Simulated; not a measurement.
# Zr4Ba4O12H, r2SCAN: a self-consistent calculation at fixed positions

Program: an electronic-structure code (development build), plane waves with its own PAW datasets. The cell is a crystal's, with a point defect. It was generated, and needn't be a real material.

## Input

Lengths are in Å, energies in eV and positions fractional. Keys for the starting density, mixing and convergence are left out.

```yaml
crystal:
  lattice:
    - [4.170074, -6.7e-05, -4.229057]
    - [0.071412, 8.08478, 0.071545]
    - [4.194102, 0.071479, 4.253085]
  atoms:
    - { symbol: Zr, position: [0.9901, 0.998389, 0.018164] }
    - { symbol: Zr, position: [0.012545, 0.510914, 0.996518] }
    - { symbol: Zr, position: [0.501561, 0.004009, 0.498403] }
    - { symbol: Zr, position: [0.496001, 0.491006, 0.480697] }
    - { symbol: Ba, position: [0.017391, 0.254273, 0.506292] }
    - { symbol: Ba, position: [0.017882, 0.746686, 0.487384] }
    - { symbol: Ba, position: [0.520161, 0.256938, 0.993767] }
    - { symbol: Ba, position: [0.511433, 0.748049, 0.992791] }
    - { symbol: O, position: [0.225272, 0.016458, 0.256228] }
    - { symbol: O, position: [0.241259, 0.498659, 0.264974] }
    - { symbol: O, position: [0.753946, 0.001341, 0.758851] }
    - { symbol: O, position: [0.754715, 0.506666, 0.748505] }
    - { symbol: O, position: [0.998788, 0.256708, 0.997278] }
    - { symbol: O, position: [0.997572, 0.749824, 0.023902] }
    - { symbol: O, position: [0.494846, 0.263802, 0.486976] }
    - { symbol: O, position: [0.491282, 0.745218, 0.497041] }
    - { symbol: O, position: [0.236375, 0.987189, 0.755557] }
    - { symbol: O, position: [0.233879, 0.512993, 0.765035] }
    - { symbol: O, position: [0.741224, 0.00279, 0.263418] }
    - { symbol: O, position: [0.747442, 0.508908, 0.245039] }
    - { symbol: H, position: [0.281624, 0.135533, 0.706735] }
kpoints:
  mp_grid: { grid: [3, 3, 3], shift: [0.0, 0.5, 0.5] }
magnetization:
  spin_polarized: false
scf:
  occupations: { method: gaussian, width: 0.0125 }
  lower_state_search: "off"
hamiltonian:
  pseudopotentials: { kind: paw }
  xc: r2scan
basis:
  ecutwfc: 500
```

## Result

- Free energy: -47512.0011 eV per cell, -2262.4762 eV per atom (its zero depends on the PAW datasets)
- Energy extrapolated to zero smearing: -47512.0009 eV per cell
- Valence electrons: 161
- k-points at the start of the run: 14
- Spin: not polarised

Electrons near each atom are the smooth valence density's integral over a sphere (radii in Å: Zr 1.40, Ba 1.40, O 0.95, H 0.66). The spheres may overlap, only waves up to 11 Å⁻¹ are summed, and the values aren't ionic charges.

| Atom | Electrons |
|---|---|
| Zr 1 | 10.62 |
| Zr 2 | 10.81 |
| Zr 3 | 10.40 |
| Zr 4 | 10.86 |
| Ba 5 | 7.44 |
| Ba 6 | 7.41 |
| Ba 7 | 7.40 |
| Ba 8 | 7.39 |
| O 9 | 5.79 |
| O 10 | 5.83 |
| O 11 | 5.76 |
| O 12 | 5.74 |
| O 13 | 5.79 |
| O 14 | 5.87 |
| O 15 | 5.89 |
| O 16 | 5.78 |
| O 17 | 5.77 |
| O 18 | 5.80 |
| O 19 | 5.79 |
| O 20 | 5.76 |
| H 21 | 0.74 |

Long-wave Fourier components of the smooth valence density, as its integral over the cell times exp(-iG·r), in electrons:

| h k l | d, Å | Re | Im |
|---|---|---|---|
| 0 1 0 | 8.083 | -1.31 | 0.03 |
| 0 0 1 | 5.971 | -0.34 | -2.31 |
| 1 0 0 | 5.939 | 2.02 | -1.47 |
| 0 1 1 | 4.860 | 0.14 | 1.78 |
| 1 1 0 | 4.786 | 0.33 | 2.44 |
| 1 -1 0 | 4.785 | 0.85 | -0.28 |
| 0 1 -1 | 4.748 | -0.52 | 1.18 |
| 1 0 -1 | 4.240 | 30.4 | 3.26 |
| 1 0 1 | 4.182 | 31.6 | 2.93 |
| 0 2 0 | 4.042 | 30.2 | -2.06 |
| 1 -1 -1 | 3.782 | 0.41 | 3.89 |
| 1 1 1 | 3.740 | 2.12 | -0.99 |
| 1 1 -1 | 3.729 | -1.99 | 1.99 |
| 1 -1 1 | 3.688 | -1.71 | -2.53 |

This state isn't known to be the ground state.
